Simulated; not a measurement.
# O9BaTa2Bi2, PBEsol: a self-consistent calculation at fixed positions

Program: an electronic-structure code (development build), plane waves with its own PAW datasets. The cell is a slab in vacuum. It was generated, and needn't be a real material.

## Input

Lengths are in Å, energies in eV and positions fractional. Keys for the starting density, mixing and convergence are left out.

```yaml
crystal:
  lattice:
    - [3.842312, 0.0, 0.0]
    - [-2.324044, -13.017586, 0.0]
    - [0.0, 0.0, 20.60709247]
  atoms:
    - { symbol: O, position: [0.667553, 0.360259, 0.55606898] }
    - { symbol: O, position: [0.329068, 0.684587, 0.43123984] }
    - { symbol: Ba, position: [0.022072, 0.022478, 0.49524018] }
    - { symbol: Ta, position: [0.595882, 0.218403, 0.57186295] }
    - { symbol: Ta, position: [0.432924, 0.825644, 0.41483019] }
    - { symbol: O, position: [0.523905, 0.051055, 0.58752066] }
    - { symbol: O, position: [0.254588, 0.540181, 0.54407598] }
    - { symbol: O, position: [0.759115, 0.505259, 0.4468938] }
    - { symbol: O, position: [0.08903, 0.202324, 0.57517888] }
    - { symbol: O, position: [0.589893, 0.174426, 0.47398133] }
    - { symbol: O, position: [0.92597, 0.839805, 0.41247935] }
    - { symbol: O, position: [0.433298, 0.867885, 0.51216738] }
    - { symbol: Bi, position: [0.79371, 0.633353, 0.53326373] }
    - { symbol: Bi, position: [0.219514, 0.418365, 0.45631781] }
kpoints:
  mp_grid: { grid: [5, 2, 1], shift: [0.5, 0.5, 0.0] }
magnetization:
  spin_polarized: false
scf:
  occupations: { method: cold, width: 0.1428 }
  lower_state_search: "off"
hamiltonian:
  pseudopotentials: { kind: paw }
  xc: pbesol
efield:
  axis: 3
  dipole_correction: true
  amplitude: 0.079
basis:
  ecutwfc: 420
```

## Result

- Free energy: -55005.7108 eV per cell, -3928.9793 eV per atom (its zero depends on the PAW datasets)
- Energy extrapolated to zero smearing: -55005.7100 eV per cell
- Valence electrons: 120
- k-points at the start of the run: 5
- Spin: not polarised

Electrons near each atom are the smooth valence density's integral over a sphere (radii in Å: O 0.95, Ba 1.40, Ta 1.40, Bi 1.40). The spheres may overlap, only waves up to 11 Å⁻¹ are summed, and the values aren't ionic charges.

| Atom | Electrons |
|---|---|
| O 1 | 5.60 |
| O 2 | 5.58 |
| Ba 3 | 7.39 |
| Ta 4 | 11.74 |
| Ta 5 | 11.81 |
| O 6 | 5.46 |
| O 7 | 5.52 |
| O 8 | 5.55 |
| O 9 | 5.78 |
| O 10 | 5.52 |
| O 11 | 5.79 |
| O 12 | 5.47 |
| Bi 13 | 12.51 |
| Bi 14 | 12.54 |

Long-wave Fourier components of the smooth valence density, as its integral over the cell times exp(-iG·r), in electrons:

| h k l | d, Å | Re | Im |
|---|---|---|---|
| 0 0 1 | 20.607 | -111 | -0.61 |
| 0 1 0 | 13.018 | -5.16 | 0.15 |
| 0 1 1 | 11.006 | 21.2 | 1.73 |
| 0 1 -1 | 11.006 | -9.01 | -1.31 |
| 0 0 2 | 10.303 | 85.2 | 0.56 |
| 0 1 2 | 8.079 | -33.0 | -3.66 |
| 0 1 -2 | 8.079 | 16.7 | 1.67 |
| 0 0 3 | 6.869 | -51.1 | 0.35 |
| 0 2 0 | 6.509 | -4.14 | -1.54 |
| 0 2 1 | 6.207 | 15.4 | 1.88 |
| 0 2 -1 | 6.207 | -10.4 | 2.30 |
| 0 1 3 | 6.075 | 36.0 | 4.63 |
| 0 1 -3 | 6.075 | -16.3 | -1.60 |
| 0 2 2 | 5.503 | -20.1 | -2.35 |

This state isn't known to be the ground state.
